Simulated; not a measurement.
# Ag2Ga2Se4, PBE: a self-consistent calculation at fixed positions

Program: an electronic-structure code (development build), plane waves with its own PAW datasets. The cell is disordered. It was generated, and needn't be a real material.

## Input

Lengths are in Å, energies in eV and positions fractional. Keys for the starting density, mixing and convergence are left out.

```yaml
crystal:
  lattice:
    - [4.881446, 0.500981, -0.893799]
    - [-0.024803, 7.304395, 0.702273]
    - [0.369255, -0.633615, 6.012892]
  atoms:
    - { symbol: Ag, position: [0.108207, 0.660477, 0.23366] }
    - { symbol: Ag, position: [0.539942, 0.905178, 0.026827] }
    - { symbol: Ga, position: [0.62401, 0.178997, 0.65759] }
    - { symbol: Ga, position: [0.320804, 0.570548, 0.749918] }
    - { symbol: Se, position: [0.092202, 0.280858, 0.456773] }
    - { symbol: Se, position: [0.667392, 0.794715, 0.528327] }
    - { symbol: Se, position: [0.569315, 0.34519, 0.206954] }
    - { symbol: Se, position: [0.050104, 0.294336, 0.970418] }
kpoints:
  mp_grid: { grid: [4, 3, 3], shift: [0.0, 0.0, 0.5] }
magnetization:
  spin_polarized: false
scf:
  occupations: { method: fermi_dirac }
  lower_state_search: "off"
hamiltonian:
  pseudopotentials: { kind: paw }
  xc: pbe
basis:
  ecutwfc: 420
```

## Result

- Free energy: -44621.3820 eV per cell, -5577.6728 eV per atom (its zero depends on the PAW datasets)
- Energy extrapolated to zero smearing: -44621.3220 eV per cell
- Valence electrons: 128
- k-points at the start of the run: 19
- Spin: not polarised

Electrons near each atom are the smooth valence density's integral over a sphere (radii in Å: Ag 1.40, Ga 1.40, Se 1.40). The spheres may overlap, only waves up to 11 Å⁻¹ are summed, and the values aren't ionic charges.

| Atom | Electrons |
|---|---|
| Ag 1 | 17.79 |
| Ag 2 | 17.77 |
| Ga 3 | 11.63 |
| Ga 4 | 11.56 |
| Se 5 | 14.75 |
| Se 6 | 14.72 |
| Se 7 | 14.73 |
| Se 8 | 14.72 |

Long-wave Fourier components of the smooth valence density, as the integral over the cell of the density times exp(-iG·r), in electrons:

| h k l | d, Å | Re | Im |
|---|---|---|---|
| 0 1 0 | 7.315 | -11.6 | -7.68 |
| 0 0 1 | 6.007 | 2.02 | -10.9 |
| 1 0 0 | 4.931 | -10.5 | -2.37 |
| 0 1 1 | 4.644 | 6.86 | 8.00 |
| 0 1 -1 | 4.640 | -1.62 | -8.41 |
| 1 1 0 | 4.247 | -18.7 | 10.1 |
| 1 0 -1 | 4.077 | -0.90 | 2.44 |
| 1 -1 0 | 3.947 | -17.4 | 33.8 |
| 1 1 -1 | 3.663 | -4.11 | -5.30 |
| 0 2 0 | 3.657 | -36.9 | 13.6 |
| 1 0 1 | 3.592 | -7.20 | -17.2 |
| 1 -1 -1 | 3.467 | 4.77 | -4.27 |
| 1 1 1 | 3.301 | 5.89 | -5.29 |
| 1 -1 1 | 3.152 | -36.4 | 6.19 |

This state isn't known to be the ground state.
